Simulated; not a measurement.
# CsMoBr3, PBE: a self-consistent calculation at fixed positions

Program: an electronic-structure code (development build), plane waves with its own PAW datasets. The cell is a known structure type with other elements put in, then strained and with its atoms displaced. It was generated, and needn't be a real material.

## Input

Lengths are in Å, energies in eV and positions fractional. Keys for the starting density, mixing and convergence are left out.

```yaml
crystal:
  lattice:
    - [5.128396, -0.029576, 0.007548]
    - [-0.029576, 5.106558, 0.005763]
    - [0.007548, 0.005763, 5.303172]
  atoms:
    - { symbol: Cs, position: [0.017374, 0.96758, 0.966076] }
    - { symbol: Mo, position: [0.498078, 0.524285, 0.523999] }
    - { symbol: Br, position: [0.008359, 0.477189, 0.497709] }
    - { symbol: Br, position: [0.538855, 0.022613, 0.466609] }
    - { symbol: Br, position: [0.525982, 0.500977, 0.019289] }
kpoints:
  mp_grid: { grid: [4, 4, 4], shift: [0.0, 0.5, 0.0] }
magnetization:
  spin_polarized: false
scf:
  occupations: { method: cold, width: 0.0955 }
  lower_state_search: "off"
hamiltonian:
  pseudopotentials: { kind: paw }
  xc: pbe
basis:
  ecutwfc: 420
```

## Result

- Free energy: -18978.9196 eV per cell, -3795.7839 eV per atom (its zero depends on the PAW datasets)
- Energy extrapolated to zero smearing: -18978.9153 eV per cell
- Valence electrons: 44
- k-points at the start of the run: 32
- Spin: not polarised

Electrons near each atom are the smooth valence density's integral over a sphere (radii in Å: Cs 1.40, Mo 1.40, Br 1.40). The spheres may overlap, only waves up to 11 Å⁻¹ are summed, and the values aren't ionic charges.

| Atom | Electrons |
|---|---|
| Cs 1 | 6.70 |
| Mo 2 | 12.56 |
| Br 3 | 6.21 |
| Br 4 | 6.21 |
| Br 5 | 6.17 |

Long-wave Fourier components of the smooth valence density, as its integral over the cell times exp(-iG·r), in electrons:

| h k l | d, Å | Re | Im |
|---|---|---|---|
| 0 0 1 | 5.303 | -10.4 | 1.18 |
| 1 0 0 | 5.128 | -10.2 | 1.04 |
| 0 1 0 | 5.106 | -10.4 | 1.46 |
| 1 0 1 | 3.692 | 9.59 | 0.28 |
| 0 1 1 | 3.682 | 8.69 | -0.24 |
| 1 0 -1 | 3.681 | 8.76 | -1.09 |
| 0 1 -1 | 3.674 | 9.71 | 1.34 |
| 1 -1 0 | 3.639 | 9.14 | 0.79 |
| 1 1 0 | 3.598 | 9.46 | -0.42 |
| 1 -1 1 | 3.001 | 3.65 | -1.41 |
| 1 -1 -1 | 3.000 | 3.61 | -5.49 |
| 1 1 1 | 2.982 | 3.75 | 2.08 |
| 1 1 -1 | 2.972 | 3.18 | -1.94 |
| 0 0 2 | 2.652 | 14.7 | -0.67 |

This state isn't known to be the ground state.
